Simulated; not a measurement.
# H3, PBE: a self-consistent calculation at fixed positions

Program: an electronic-structure code (development build), plane waves with its own PAW datasets. The cell is a crystal's, with a point defect. It was generated, and needn't be a real material.

## Input

Lengths are in Å, energies in eV and positions fractional. Keys for the starting density, mixing and convergence are left out.

```yaml
crystal:
  lattice:
    - [-2.572725, 2.567097, 7.731135]
    - [5.151647, -0.017785, 5.162084]
    - [-0.007421, 5.157864, -0.010364]
  atoms:
    - { symbol: H, position: [0.974472, 0.526742, 0.50011] }
    - { symbol: H, position: [0.458678, 0.338335, 0.760743] }
    - { symbol: H, position: [0.409005, 0.808591, 0.251691] }
kpoints:
  mp_grid: { grid: [3, 3, 4], shift: [0.5, 0.0, 0.5] }
magnetization:
  spin_polarized: false
scf:
  occupations: { method: fermi_dirac }
  lower_state_search: "off"
hamiltonian:
  pseudopotentials: { kind: paw }
  xc: pbe
basis:
  ecutwfc: 420
```

## Result

- Free energy: -37.9739 eV per cell, -12.6580 eV per atom (its zero depends on the PAW datasets)
- Energy extrapolated to zero smearing: -37.7996 eV per cell
- Valence electrons: 3
- k-points at the start of the run: 18
- Spin: not polarised

Electrons near each atom are the smooth valence density's integral over a sphere (radii in Å: H 0.66). The spheres may overlap, only waves up to 11 Å⁻¹ are summed, and the values aren't ionic charges.

| Atom | Electrons |
|---|---|
| H 1 | 0.41 |
| H 2 | 0.41 |
| H 3 | 0.41 |

Long-wave Fourier components of the smooth valence density, as its integral over the cell times exp(-iG·r), in electrons:

| h k l | d, Å | Re | Im |
|---|---|---|---|
| 1 0 0 | 7.283 | -0.73 | -0.57 |
| 1 1 0 | 6.527 | -0.42 | -0.01 |
| 0 1 0 | 6.516 | -1.00 | 0.22 |
| 0 0 1 | 4.863 | -0.71 | 0.00 |
| 1 0 1 | 4.861 | -1.01 | -0.22 |
| 0 1 -1 | 4.221 | -0.58 | 0.46 |
| 1 1 1 | 4.201 | -0.64 | 0.11 |
| 2 1 0 | 4.045 | -1.18 | -0.30 |
| 1 -1 0 | 4.038 | -0.70 | -0.28 |
| 1 1 -1 | 3.655 | 1.88 | -0.01 |
| 1 -1 1 | 3.649 | 1.45 | 1.15 |
| 1 2 0 | 3.646 | 1.67 | -0.69 |
| 2 0 0 | 3.642 | 1.42 | 1.09 |
| 2 1 1 | 3.640 | 1.71 | 0.47 |

This state isn't known to be the ground state.
